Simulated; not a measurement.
# AuGeCa3, r2SCANh: a self-consistent calculation at fixed positions

Program: an electronic-structure code (development build), plane waves with its own PAW datasets. The cell is a known structure type with other elements put in, at an estimated volume. It was generated, and needn't be a real material.

## Input

Lengths are in Å, energies in eV and positions fractional. Keys for the starting density, mixing and convergence are left out.

```yaml
crystal:
  lattice:
    - [4.959701, 0.0, 0.0]
    - [0.0, 4.959701, 0.0]
    - [0.0, 0.0, 4.959701]
  atoms:
    - { symbol: Au, position: [0.5, 0.5, 0.5] }
    - { symbol: Ge, position: [0.0, 0.0, 0.0] }
    - { symbol: Ca, position: [0.0, 0.5, 0.5] }
    - { symbol: Ca, position: [0.5, 0.0, 0.5] }
    - { symbol: Ca, position: [0.5, 0.5, 0.0] }
kpoints:
  mp_grid: { grid: [2, 2, 2], shift: [0, 0, 0] }
magnetization:
  spin_polarized: false
scf:
  occupations: { method: cold, width: 0.0722 }
hamiltonian:
  pseudopotentials: { kind: paw }
  xc: r2scanh
basis:
  ecutwfc: 500
```

## Result

The hybrid ran on the mesh above. Its free energy and density were then corrected to a 4×4×4 mesh, by adding the change that an r2SCAN run showed between the two meshes.

- Free energy: -22928.4926 eV per cell, -4585.6985 eV per atom (its zero depends on the PAW datasets)
- Valence electrons: 63
- k-points at the start of the run: 4
- Spin: not polarised

Electrons near each atom are the smooth valence density's integral over a sphere (radii in Å: Au 1.40, Ge 1.40, Ca 1.40). The spheres may overlap, only waves up to 11 Å⁻¹ are summed, and the values aren't ionic charges.

| Atom | Electrons |
|---|---|
| Au 1 | 18.51 |
| Ge 2 | 12.72 |
| Ca 3 | 8.75 |
| Ca 4 | 8.75 |
| Ca 5 | 8.75 |

Long-wave Fourier components of the smooth valence density, as its integral over the cell times exp(-iG·r), in electrons:

| h k l | d, Å | Re | Im |
|---|---|---|---|
| 0 0 1 | 4.960 | -11.3 | 0.00 |
| 0 1 0 | 4.960 | -11.3 | 0.00 |
| 1 0 0 | 4.960 | -11.3 | 0.00 |
| 0 1 1 | 3.507 | 17.6 | 0.00 |
| 0 1 -1 | 3.507 | 17.6 | 0.00 |
| 1 0 1 | 3.507 | 17.6 | 0.00 |
| 1 0 -1 | 3.507 | 17.6 | 0.00 |
| 1 1 0 | 3.507 | 17.6 | 0.00 |
| 1 -1 0 | 3.507 | 17.6 | 0.00 |
| 1 1 1 | 2.864 | 14.2 | 0.00 |
| 1 1 -1 | 2.864 | 14.2 | 0.00 |
| 1 -1 1 | 2.864 | 14.2 | 0.00 |
| 1 -1 -1 | 2.864 | 14.2 | 0.00 |
| 0 0 2 | 2.480 | 32.1 | 0.00 |

This state isn't known to be the ground state.
